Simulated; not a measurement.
# Cd6C2Cl6, r2SCAN: a self-consistent calculation at fixed positions

Program: an electronic-structure code (development build), plane waves with its own PAW datasets. The cell is a known structure type with other elements put in, at an estimated volume. It was generated, and needn't be a real material.

## Input

Lengths are in Å, energies in eV and positions fractional. Keys for the starting density, mixing and convergence are left out.

```yaml
crystal:
  lattice:
    - [3.718706, 6.440985, 0.0]
    - [-3.718706, 6.440985, 0.0]
    - [0.0, 0.0, 6.950223]
  atoms:
    - { symbol: Cd, position: [0.0, 0.0, 0.5] }
    - { symbol: Cd, position: [0.5, 0.5, 0.0] }
    - { symbol: Cd, position: [0.0, 0.5, 0.0] }
    - { symbol: Cd, position: [0.5, 0.0, 0.0] }
    - { symbol: Cd, position: [0.3333, 0.3334, 0.4935] }
    - { symbol: Cd, position: [0.6667, 0.6666, 0.5065] }
    - { symbol: C, position: [0.3333, 0.3334, 0.8403] }
    - { symbol: C, position: [0.6667, 0.6666, 0.1597] }
    - { symbol: Cl, position: [0.1669, 0.1655, 0.3316] }
    - { symbol: Cl, position: [0.6676, 0.1669, 0.3316] }
    - { symbol: Cl, position: [0.1655, 0.6676, 0.3316] }
    - { symbol: Cl, position: [0.8331, 0.8345, 0.6684] }
    - { symbol: Cl, position: [0.3324, 0.8331, 0.6684] }
    - { symbol: Cl, position: [0.8345, 0.3324, 0.6684] }
kpoints:
  mp_grid: { grid: [3, 3, 3], shift: [0.0, 0.0, 0.5] }
magnetization:
  spin_polarized: false
scf:
  occupations: { method: fermi_dirac }
  lower_state_search: "off"
hamiltonian:
  pseudopotentials: { kind: paw }
  xc: r2scan
basis:
  ecutwfc: 500
```

## Result

- Free energy: -56614.9976 eV per cell, -4043.9284 eV per atom (its zero depends on the PAW datasets)
- Energy extrapolated to zero smearing: -56614.8539 eV per cell
- Valence electrons: 170
- k-points at the start of the run: 14
- Spin: not polarised

Electrons near each atom are the smooth valence density's integral over a sphere (radii in Å: Cd 1.40, C 1.06, Cl 1.28). The spheres may overlap, only waves up to 11 Å⁻¹ are summed, and the values aren't ionic charges.

| Atom | Electrons |
|---|---|
| Cd 1 | 18.95 |
| Cd 2 | 18.57 |
| Cd 3 | 18.57 |
| Cd 4 | 18.57 |
| Cd 5 | 18.76 |
| Cd 6 | 18.76 |
| C 7 | 3.28 |
| C 8 | 3.28 |
| Cl 9 | 6.32 |
| Cl 10 | 6.32 |
| Cl 11 | 6.32 |
| Cl 12 | 6.32 |
| Cl 13 | 6.32 |
| Cl 14 | 6.32 |

Long-wave Fourier components of the smooth valence density, as its integral over the cell times exp(-iG·r), in electrons:

| h k l | d, Å | Re | Im |
|---|---|---|---|
| 0 0 1 | 6.950 | -14.1 | 0.00 |
| 0 1 0 | 6.441 | -15.6 | 0.00 |
| 1 0 0 | 6.441 | -15.5 | 0.00 |
| 1 1 0 | 6.441 | -15.5 | 0.00 |
| 0 1 1 | 4.724 | -25.4 | 0.00 |
| 0 1 -1 | 4.724 | -16.8 | 0.00 |
| 1 0 1 | 4.724 | -25.4 | 0.00 |
| 1 0 -1 | 4.724 | -16.9 | 0.00 |
| 1 1 1 | 4.724 | -16.9 | 0.00 |
| 1 1 -1 | 4.724 | -25.4 | 0.00 |
| 1 -1 0 | 3.719 | 26.9 | 0.00 |
| 1 2 0 | 3.719 | 26.9 | 0.00 |
| 2 1 0 | 3.719 | 26.9 | 0.00 |
| 0 0 2 | 3.475 | 72.4 | 0.00 |

This state isn't known to be the ground state.
